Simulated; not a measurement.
# Ni2Cs2F6, PBE +U: a self-consistent calculation at fixed positions

Program: an electronic-structure code (development build), plane waves with its own PAW datasets. The cell matches entry 1527099 of the Crystallography Open Database, at 1.002 times its volume per atom.

## Input

Lengths are in Å, energies in eV and positions fractional. Keys for the starting density, mixing and convergence are left out.

```yaml
crystal:
  lattice:
    - [6.24001178, 0.0, 0.0]
    - [-3.12000589, 5.4040043, 0.0]
    - [0.0, 0.0, 5.22836137]
  atoms:
    - { symbol: Ni, position: [0.0, 0.0, 0.0], spin: 2.0 }
    - { symbol: Ni, position: [0.0, 0.0, 0.5], spin: 2.0 }
    - { symbol: Cs, position: [0.3333, 0.6667, 0.75] }
    - { symbol: Cs, position: [0.6666, 0.3333, 0.25] }
    - { symbol: F, position: [0.8569, 0.7138, 0.25] }
    - { symbol: F, position: [0.1431, 0.8569, 0.75] }
    - { symbol: F, position: [0.2862, 0.1431, 0.25] }
    - { symbol: F, position: [0.1431, 0.2862, 0.75] }
    - { symbol: F, position: [0.8569, 0.1431, 0.25] }
    - { symbol: F, position: [0.7138, 0.8569, 0.75] }
kpoints:
  mp_grid: { grid: [4, 4, 4], shift: [0.0, 0.0, 0.0] }
magnetization:
  spin_polarized: true
scf:
  occupations: { method: gaussian, width: 0.0212 }
hamiltonian:
  pseudopotentials: { kind: paw }
  xc: pbe
  hubbard:
    projectors: all-electron-ortho-atomic
    sites: [{ species: Ni, l: d, u_eff: 6.61 }]
basis:
  ecutwfc: 420
```

## Result

- Free energy: -27862.6455 eV per cell, -2786.2646 eV per atom (its zero depends on the PAW datasets)
- Energy extrapolated to zero smearing: -27862.6455 eV per cell
- Valence electrons: 96
- k-points at the start of the run: 21
- Spin: collinear
- Total spin moment of the cell: about 4.0 μB

Electrons near each atom are the smooth valence density's integral over a sphere (radii in Å: Ni 1.38, Cs 1.40, F 0.96). The spheres may overlap, only waves up to 11 Å⁻¹ are summed, and the values aren't ionic charges. The spin moments are the program's own, from other spheres that don't overlap.

| Atom | Electrons | Spin moment, μB |
|---|---|---|
| Ni 1 | 17.63 | 1.72 |
| Ni 2 | 17.63 | 1.72 |
| Cs 3 | 7.27 | 0.01 |
| Cs 4 | 7.27 | 0.01 |
| F 5 | 6.82 | 0.06 |
| F 6 | 6.82 | 0.06 |
| F 7 | 6.82 | 0.06 |
| F 8 | 6.82 | 0.06 |
| F 9 | 6.82 | 0.06 |
| F 10 | 6.82 | 0.06 |

Long-wave Fourier components of the smooth valence density, as its integral over the cell times exp(-iG·r), in electrons:

| h k l | d, Å | Re | Im |
|---|---|---|---|
| 1 0 0 | 5.404 | 39.2 | 0.00 |
| 1 -1 0 | 5.404 | 39.2 | 0.00 |
| 0 1 0 | 5.404 | 39.2 | 0.00 |
| 1 0 1 | 3.758 | 14.9 | 0.00 |
| 1 0 -1 | 3.758 | -14.9 | 0.00 |
| 1 -1 1 | 3.758 | -14.9 | 0.00 |
| 1 -1 -1 | 3.758 | 14.9 | 0.00 |
| 0 1 1 | 3.758 | -14.9 | 0.00 |
| 0 1 -1 | 3.758 | 14.9 | 0.00 |
| 2 -1 0 | 3.120 | 24.8 | 0.00 |
| 1 1 0 | 3.120 | 24.8 | 0.00 |
| 1 -2 0 | 3.120 | 24.8 | 0.00 |
| 2 0 0 | 2.702 | 9.31 | 0.00 |
| 2 -2 0 | 2.702 | 9.31 | 0.00 |

This state isn't known to be the ground state.
